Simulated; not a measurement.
# S8Tl4Mg2P2, a composed functional: a self-consistent calculation at fixed positions

Program: an electronic-structure code (development build), plane waves with its own PAW datasets. The cell is a slab in vacuum. It was generated, and needn't be a real material.

## Input

Lengths are in Å, energies in eV and positions fractional. Keys for the starting density, mixing and convergence are left out.

```yaml
crystal:
  lattice:
    - [9.037133, 0.0, 0.0]
    - [0.443961, -9.133067, 0.0]
    - [0.0, 0.0, 14.494669]
  atoms:
    - { symbol: S, position: [0.233649, 0.403361, 0.042563] }
    - { symbol: S, position: [0.744721, 0.563022, 0.26309] }
    - { symbol: S, position: [0.802303, 0.334555, 0.124304] }
    - { symbol: S, position: [0.212029, 0.7124, 0.194076] }
    - { symbol: Tl, position: [0.127516, 0.034045, 0.128747] }
    - { symbol: Tl, position: [0.864493, 0.706997, 0.030076] }
    - { symbol: S, position: [0.509215, 0.098246, 0.085532] }
    - { symbol: S, position: [0.490454, 0.665, 0.068166] }
    - { symbol: Mg, position: [0.02617, 0.36459, 0.078329] }
    - { symbol: Mg, position: [0.975073, 0.644531, 0.230944] }
    - { symbol: P, position: [0.702779, 0.102094, 0.077883] }
    - { symbol: P, position: [0.290964, 0.665556, 0.05555] }
    - { symbol: Tl, position: [0.522164, 0.87578, 0.231616] }
    - { symbol: Tl, position: [0.437288, 0.435674, 0.215062] }
    - { symbol: S, position: [0.812296, 0.006161, 0.186452] }
    - { symbol: S, position: [0.146586, 0.26803, 0.299667] }
kpoints:
  mp_grid: { grid: [2, 2, 1], shift: [0.0, 0.5, 0.0] }
magnetization:
  spin_polarized: false
scf:
  occupations: { method: fermi_dirac }
  lower_state_search: "off"
hamiltonian:
  pseudopotentials: { kind: paw }
  xc:
    exchange: { pbe: { weight: 1.0, kappa: 1.249, mu: 0.1142 } }
    correlation: pbe
basis:
  ecutwfc: 420
```

## Result

- Free energy: -57400.6517 eV per cell, -3587.5407 eV per atom (its zero depends on the PAW datasets)
- Energy extrapolated to zero smearing: -57400.4849 eV per cell
- Valence electrons: 130
- k-points at the start of the run: 2
- Spin: not polarised

Electrons near each atom are the smooth valence density's integral over a sphere (radii in Å: S 1.32, Tl 1.40, Mg 1.40, P 1.39). The spheres may overlap, only waves up to 11 Å⁻¹ are summed, and the values aren't ionic charges.

| Atom | Electrons |
|---|---|
| S 1 | 5.38 |
| S 2 | 5.10 |
| S 3 | 5.23 |
| S 4 | 5.39 |
| Tl 5 | 11.14 |
| Tl 6 | 11.10 |
| S 7 | 5.73 |
| S 8 | 5.67 |
| Mg 9 | 9.61 |
| Mg 10 | 9.02 |
| P 11 | 5.45 |
| P 12 | 5.12 |
| Tl 13 | 11.16 |
| Tl 14 | 11.12 |
| S 15 | 5.38 |
| S 16 | 4.91 |

Long-wave Fourier components of the smooth valence density, as its integral over the cell times exp(-iG·r), in electrons:

| h k l | d, Å | Re | Im |
|---|---|---|---|
| 0 0 1 | 14.495 | 65.4 | -87.5 |
| 0 1 0 | 9.133 | -12.0 | 9.14 |
| 1 0 0 | 9.027 | 7.30 | -2.23 |
| 0 1 1 | 7.727 | 1.37 | 9.69 |
| 0 1 -1 | 7.727 | -10.0 | -2.45 |
| 1 0 1 | 7.662 | 6.09 | -0.48 |
| 1 0 -1 | 7.662 | 11.4 | 0.23 |
| 0 0 2 | 7.247 | -16.4 | -58.6 |
| 1 1 0 | 6.582 | -14.3 | 0.20 |
| 1 -1 0 | 6.270 | 2.67 | 7.28 |
| 1 1 1 | 5.993 | -6.99 | 8.93 |
| 1 1 -1 | 5.993 | -2.73 | -3.18 |
| 1 -1 1 | 5.754 | 2.97 | 3.06 |
| 1 -1 -1 | 5.754 | -5.49 | 5.91 |

This state isn't known to be the ground state.
